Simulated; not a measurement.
# Pt4La2, PBE: a self-consistent calculation at fixed positions

Program: an electronic-structure code (development build), plane waves with its own PAW datasets. The cell is a known structure type with other elements put in, then strained and with its atoms displaced. It was generated, and needn't be a real material.

## Input

Lengths are in Å, energies in eV and positions fractional. Keys for the starting density, mixing and convergence are left out.

```yaml
crystal:
  lattice:
    - [-0.024474, 4.021527, 4.020201]
    - [4.003494, -0.010123, 4.00585]
    - [4.002466, 4.006148, -0.009095]
  atoms:
    - { symbol: Pt, position: [0.617199, 0.624109, 0.644547] }
    - { symbol: Pt, position: [0.136579, 0.633756, 0.601403] }
    - { symbol: Pt, position: [0.618514, 0.622173, 0.140088] }
    - { symbol: Pt, position: [0.664809, 0.132654, 0.603986] }
    - { symbol: La, position: [0.991007, 0.999017, 0.017173] }
    - { symbol: La, position: [0.252707, 0.254722, 0.25805] }
kpoints:
  mp_grid: { grid: [4, 4, 4], shift: [0.5, 0.5, 0.5] }
magnetization:
  spin_polarized: false
scf:
  occupations: { method: fermi_dirac }
  lower_state_search: "off"
hamiltonian:
  pseudopotentials: { kind: paw }
  xc: pbe
basis:
  ecutwfc: 420
```

## Result

- Free energy: -62598.2954 eV per cell, -10433.0492 eV per atom (its zero depends on the PAW datasets)
- Energy extrapolated to zero smearing: -62598.2510 eV per cell
- Valence electrons: 94
- k-points at the start of the run: 32
- Spin: not polarised

Electrons near each atom are the smooth valence density's integral over a sphere (radii in Å: Pt 1.40, La 1.40). The spheres may overlap, only waves up to 11 Å⁻¹ are summed, and the values aren't ionic charges.

| Atom | Electrons |
|---|---|
| Pt 1 | 16.91 |
| Pt 2 | 16.93 |
| Pt 3 | 16.93 |
| Pt 4 | 16.93 |
| La 5 | 8.21 |
| La 6 | 8.22 |

Long-wave Fourier components of the smooth valence density, as its integral over the cell times exp(-iG·r), in electrons:

| h k l | d, Å | Re | Im |
|---|---|---|---|
| 1 0 0 | 4.660 | -12.5 | 14.6 |
| 0 1 0 | 4.637 | -13.9 | 13.5 |
| 0 0 1 | 4.636 | -16.3 | 10.0 |
| 1 1 1 | 4.622 | -13.9 | -12.6 |
| 1 0 1 | 4.019 | -2.90 | 0.16 |
| 1 1 0 | 4.018 | 7.22 | -0.01 |
| 0 1 1 | 4.015 | -0.45 | -0.07 |
| 1 -1 0 | 2.849 | 7.30 | 3.20 |
| 1 0 -1 | 2.848 | 6.49 | -0.47 |
| 2 1 1 | 2.843 | 6.20 | -3.77 |
| 0 1 -1 | 2.840 | 6.97 | 0.44 |
| 1 2 1 | 2.832 | 7.25 | 1.70 |
| 1 1 2 | 2.832 | 7.08 | 3.60 |
| 1 -1 -1 | 2.430 | 17.5 | 11.5 |

This state isn't known to be the ground state.
